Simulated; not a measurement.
# HN2F6, PBE: a self-consistent calculation at fixed positions

Program: an electronic-structure code (development build), plane waves with its own PAW datasets. The cell is a known structure type with other elements put in, at an estimated volume. It was generated, and needn't be a real material.

## Input

Lengths are in Å, energies in eV and positions fractional. Keys for the starting density, mixing and convergence are left out.

```yaml
crystal:
  lattice:
    - [2.94553, 5.101805, 0.0]
    - [-2.94553, 5.101805, 0.0]
    - [0.0, 0.0, 4.583568]
  atoms:
    - { symbol: H, position: [0.0, 0.0, 0.0] }
    - { symbol: "N", position: [0.6667, 0.6666, 0.703] }
    - { symbol: "N", position: [0.3333, 0.3334, 0.297] }
    - { symbol: F, position: [0.3126, 0.8437, 0.2324] }
    - { symbol: F, position: [0.8437, 0.3126, 0.2324] }
    - { symbol: F, position: [0.8437, 0.8437, 0.2324] }
    - { symbol: F, position: [0.1563, 0.1563, 0.7676] }
    - { symbol: F, position: [0.1563, 0.6874, 0.7676] }
    - { symbol: F, position: [0.6874, 0.1563, 0.7676] }
kpoints:
  mp_grid: { grid: [4, 4, 4], shift: [0.0, 0.0, 0.0] }
magnetization:
  spin_polarized: false
scf:
  occupations: { method: gaussian, width: 0.0919 }
  lower_state_search: "off"
hamiltonian:
  pseudopotentials: { kind: paw }
  xc: pbe
basis:
  ecutwfc: 420
```

## Result

- Free energy: -5600.2358 eV per cell, -622.2484 eV per atom (its zero depends on the PAW datasets)
- Energy extrapolated to zero smearing: -5600.1951 eV per cell
- Valence electrons: 53
- k-points at the start of the run: 24
- Spin: not polarised

Electrons near each atom are the smooth valence density's integral over a sphere (radii in Å: H 0.66, N 1.02, F 0.96). The spheres may overlap, only waves up to 11 Å⁻¹ are summed, and the values aren't ionic charges.

| Atom | Electrons |
|---|---|
| H 1 | 0.26 |
| N 2 | 3.74 |
| N 3 | 3.74 |
| F 4 | 6.35 |
| F 5 | 6.35 |
| F 6 | 6.35 |
| F 7 | 6.35 |
| F 8 | 6.35 |
| F 9 | 6.35 |

Long-wave Fourier components of the smooth valence density, as its integral over the cell times exp(-iG·r), in electrons:

| h k l | d, Å | Re | Im |
|---|---|---|---|
| 0 1 0 | 5.102 | 5.94 | 0.00 |
| 1 0 0 | 5.102 | 5.94 | 0.00 |
| 1 1 0 | 5.102 | 5.94 | 0.00 |
| 0 0 1 | 4.584 | 2.48 | 0.00 |
| 0 1 1 | 3.410 | 5.24 | 0.00 |
| 0 1 -1 | 3.410 | -0.82 | 0.00 |
| 1 0 1 | 3.410 | 5.24 | 0.00 |
| 1 0 -1 | 3.410 | -0.82 | 0.00 |
| 1 1 1 | 3.410 | -0.82 | 0.00 |
| 1 1 -1 | 3.410 | 5.24 | 0.00 |
| 1 -1 0 | 2.946 | -4.08 | 0.00 |
| 1 2 0 | 2.946 | -4.08 | 0.00 |
| 2 1 0 | 2.946 | -4.08 | 0.00 |
| 0 2 0 | 2.551 | -16.4 | 0.00 |

This state isn't known to be the ground state.
